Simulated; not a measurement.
# PtLu2, HSE06: a self-consistent calculation at fixed positions

Program: an electronic-structure code (development build), plane waves with its own PAW datasets. The cell is a known structure type with other elements put in, at an estimated volume. It was generated, and needn't be a real material.

## Input

Lengths are in Å, energies in eV and positions fractional. Keys for the starting density, mixing and convergence are left out.

```yaml
crystal:
  lattice:
    - [0.0, 3.364226, 3.364226]
    - [3.364226, 0.0, 3.364226]
    - [3.364226, 3.364226, 0.0]
  atoms:
    - { symbol: Pt, position: [0.0, 0.0, 0.0] }
    - { symbol: Lu, position: [0.25, 0.25, 0.25] }
    - { symbol: Lu, position: [0.75, 0.75, 0.75] }
kpoints:
  mp_grid: { grid: [3, 3, 3], shift: [0, 0, 0] }
magnetization:
  spin_polarized: false
scf:
  occupations: { method: methfessel_paxton, width: 0.0168 }
hamiltonian:
  pseudopotentials: { kind: paw }
  xc: hse06
basis:
  ecutwfc: 420
```

## Result

The hybrid ran on the mesh above. Its free energy and density were then corrected to a 5×5×5 mesh, by adding the change that a PBE run showed between the two meshes.

- Free energy: -41992.4058 eV per cell, -13997.4686 eV per atom (its zero depends on the PAW datasets)
- Valence electrons: 68
- k-points at the start of the run: 4
- Spin: not polarised

Electrons near each atom are the smooth valence density's integral over a sphere (radii in Å: Pt 1.40, Lu 1.40). The spheres may overlap, only waves up to 11 Å⁻¹ are summed, and the values aren't ionic charges.

| Atom | Electrons |
|---|---|
| Pt 1 | 17.18 |
| Lu 2 | 22.86 |
| Lu 3 | 22.86 |

Long-wave Fourier components of the smooth valence density, as its integral over the cell times exp(-iG·r), in electrons:

| h k l | d, Å | Re | Im |
|---|---|---|---|
| 0 1 0 | 3.885 | 13.3 | 0.00 |
| 1 0 0 | 3.885 | 13.3 | 0.00 |
| 1 1 1 | 3.885 | 13.3 | 0.00 |
| 0 0 1 | 3.885 | 13.3 | 0.00 |
| 0 1 1 | 3.364 | -24.4 | 0.00 |
| 1 0 1 | 3.364 | -24.4 | 0.00 |
| 1 1 0 | 3.364 | -24.4 | 0.00 |
| 0 1 -1 | 2.379 | 37.6 | 0.00 |
| 1 0 -1 | 2.379 | 37.6 | 0.00 |
| 1 1 2 | 2.379 | 37.6 | 0.00 |
| 1 2 1 | 2.379 | 37.6 | 0.00 |
| 1 -1 0 | 2.379 | 37.6 | 0.00 |
| 2 1 1 | 2.379 | 37.6 | 0.00 |
| 0 1 2 | 2.029 | 6.36 | 0.00 |

This state isn't known to be the ground state.
